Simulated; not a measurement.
# Ni3PdTa4B8, PBE: a self-consistent calculation at fixed positions

Program: an electronic-structure code (development build), plane waves with its own PAW datasets. The cell is a crystal's, with a point defect. It was generated, and needn't be a real material.

## Input

Lengths are in Å, energies in eV and positions fractional. Keys for the starting density, mixing and convergence are left out.

```yaml
crystal:
  lattice:
    - [5.97844, -0.125665, 0.101473]
    - [-0.064569, 3.224154, -0.030091]
    - [0.137252, -0.079211, 8.400202]
  atoms:
    - { symbol: Ni, position: [0.011106, 0.219748, 0.621697] }
    - { symbol: Ni, position: [0.518009, 0.784438, 0.112701] }
    - { symbol: Pd, position: [0.497179, 0.279577, 0.877746] }
    - { symbol: Ni, position: [0.000787, 0.754379, 0.388039] }
    - { symbol: Ta, position: [0.127097, 0.29235, 0.13042] }
    - { symbol: Ta, position: [0.361644, 0.707092, 0.624211] }
    - { symbol: Ta, position: [0.655819, 0.345604, 0.367867] }
    - { symbol: Ta, position: [0.889524, 0.685732, 0.854322] }
    - { symbol: B, position: [0.153205, 0.204873, 0.830976] }
    - { symbol: B, position: [0.337358, 0.772225, 0.341936] }
    - { symbol: B, position: [0.663958, 0.228622, 0.646729] }
    - { symbol: B, position: [0.806353, 0.770123, 0.149162] }
    - { symbol: B, position: [0.222922, 0.289726, 0.408403] }
    - { symbol: B, position: [0.277221, 0.734017, 0.895984] }
    - { symbol: B, position: [0.775886, 0.254694, 0.117492] }
    - { symbol: B, position: [0.73804, 0.77145, 0.583662] }
kpoints:
  mp_grid: { grid: [3, 6, 2], shift: [0.5, 0.5, 0.5] }
magnetization:
  spin_polarized: false
scf:
  occupations: { method: cold, width: 0.0105 }
  lower_state_search: "off"
hamiltonian:
  pseudopotentials: { kind: paw }
  xc: pbe
basis:
  ecutwfc: 420
```

## Result

- Free energy: -65472.9711 eV per cell, -4092.0607 eV per atom (its zero depends on the PAW datasets)
- Energy extrapolated to zero smearing: -65472.9711 eV per cell
- Valence electrons: 148
- k-points at the start of the run: 18
- Spin: not polarised

Electrons near each atom are the smooth valence density's integral over a sphere (radii in Å: Ni 1.38, Pd 1.40, Ta 1.40, B 1.15). The spheres may overlap, only waves up to 11 Å⁻¹ are summed, and the values aren't ionic charges.

| Atom | Electrons |
|---|---|
| Ni 1 | 18.52 |
| Ni 2 | 18.47 |
| Pd 3 | 18.10 |
| Ni 4 | 18.46 |
| Ta 5 | 11.32 |
| Ta 6 | 11.50 |
| Ta 7 | 11.46 |
| Ta 8 | 11.45 |
| B 9 | 3.42 |
| B 10 | 3.18 |
| B 11 | 3.39 |
| B 12 | 3.73 |
| B 13 | 3.23 |
| B 14 | 3.37 |
| B 15 | 3.59 |
| B 16 | 3.38 |

Long-wave Fourier components of the smooth valence density, as its integral over the cell times exp(-iG·r), in electrons:

| h k l | d, Å | Re | Im |
|---|---|---|---|
| 0 0 1 | 8.396 | -2.11 | 1.40 |
| 1 0 0 | 5.972 | 3.51 | 0.59 |
| 1 0 1 | 4.944 | -23.1 | 1.90 |
| 1 0 -1 | 4.793 | -30.9 | -0.01 |
| 0 0 2 | 4.198 | 1.89 | -1.93 |
| 1 0 2 | 3.489 | -11.1 | 1.45 |
| 1 0 -2 | 3.383 | 8.15 | -3.46 |
| 0 1 0 | 3.222 | -6.18 | 2.72 |
| 0 1 -1 | 3.026 | -18.6 | 0.54 |
| 0 1 1 | 2.990 | 17.8 | -0.78 |
| 2 0 0 | 2.986 | 41.3 | -4.59 |
| 1 -1 0 | 2.885 | 3.78 | 2.13 |
| 2 0 1 | 2.843 | -13.8 | 2.08 |
| 0 0 3 | 2.799 | -1.23 | -5.35 |

This state isn't known to be the ground state.
